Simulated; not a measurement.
# K2OsBr6, LDA: a self-consistent calculation at fixed positions

Program: an electronic-structure code (development build), plane waves with its own PAW datasets. The cell is strained, with displaced atoms. It was generated, and needn't be a real material.

## Input

Lengths are in Å, energies in eV and positions fractional. Keys for the starting density, mixing and convergence are left out.

```yaml
crystal:
  lattice:
    - [0.000793, 5.19988, 5.346092]
    - [5.024853, 0.273396, 5.073489]
    - [5.347915, 5.250339, -0.049666]
  atoms:
    - { symbol: K, position: [0.270898, 0.222269, 0.237512] }
    - { symbol: K, position: [0.786124, 0.785211, 0.730276] }
    - { symbol: Os, position: [0.983602, 0.93419, 0.073963] }
    - { symbol: Br, position: [0.783878, 0.231091, 0.224648] }
    - { symbol: Br, position: [0.244727, 0.741895, 0.250263] }
    - { symbol: Br, position: [0.324379, 0.723948, 0.747405] }
    - { symbol: Br, position: [0.796001, 0.226788, 0.711664] }
    - { symbol: Br, position: [0.238229, 0.278398, 0.735935] }
    - { symbol: Br, position: [0.80593, 0.719964, 0.243537] }
kpoints:
  mp_grid: { grid: [3, 3, 3], shift: [0.0, 0.0, 0.0] }
magnetization:
  spin_polarized: false
scf:
  occupations: { method: fermi_dirac, width: 0.0435 }
  lower_state_search: "off"
hamiltonian:
  pseudopotentials: { kind: paw }
  xc: lda
basis:
  ecutwfc: 420
```

## Result

- Free energy: -30278.2242 eV per cell, -3364.2471 eV per atom (its zero depends on the PAW datasets)
- Energy extrapolated to zero smearing: -30278.1843 eV per cell
- Valence electrons: 76
- k-points at the start of the run: 14
- Spin: not polarised

Electrons near each atom are the smooth valence density's integral over a sphere (radii in Å: K 1.40, Os 1.40, Br 1.40). The spheres may overlap, only waves up to 11 Å⁻¹ are summed, and the values aren't ionic charges.

| Atom | Electrons |
|---|---|
| K 1 | 7.78 |
| K 2 | 7.80 |
| Os 3 | 15.21 |
| Br 4 | 6.16 |
| Br 5 | 6.23 |
| Br 6 | 5.96 |
| Br 7 | 5.99 |
| Br 8 | 5.97 |
| Br 9 | 6.59 |

Long-wave Fourier components of the smooth valence density, as its integral over the cell times exp(-iG·r), in electrons:

| h k l | d, Å | Re | Im |
|---|---|---|---|
| 0 0 1 | 6.124 | 11.0 | -5.79 |
| 1 1 1 | 6.053 | 12.8 | 0.73 |
| 1 0 0 | 6.041 | 17.1 | 0.98 |
| 0 1 0 | 5.634 | 13.4 | 5.05 |
| 1 1 0 | 5.223 | 8.19 | 8.24 |
| 0 1 1 | 5.170 | 9.13 | -1.20 |
| 1 0 1 | 5.077 | 7.47 | -6.64 |
| 1 0 -1 | 3.798 | 13.0 | 5.74 |
| 1 1 2 | 3.746 | 14.0 | -5.94 |
| 2 1 1 | 3.727 | 13.1 | -2.87 |
| 1 2 1 | 3.562 | 12.2 | 5.12 |
| 0 1 -1 | 3.559 | 10.3 | 7.79 |
| 1 -1 0 | 3.510 | 14.2 | -0.85 |
| 2 1 0 | 3.217 | 3.88 | 7.78 |

This state isn't known to be the ground state.
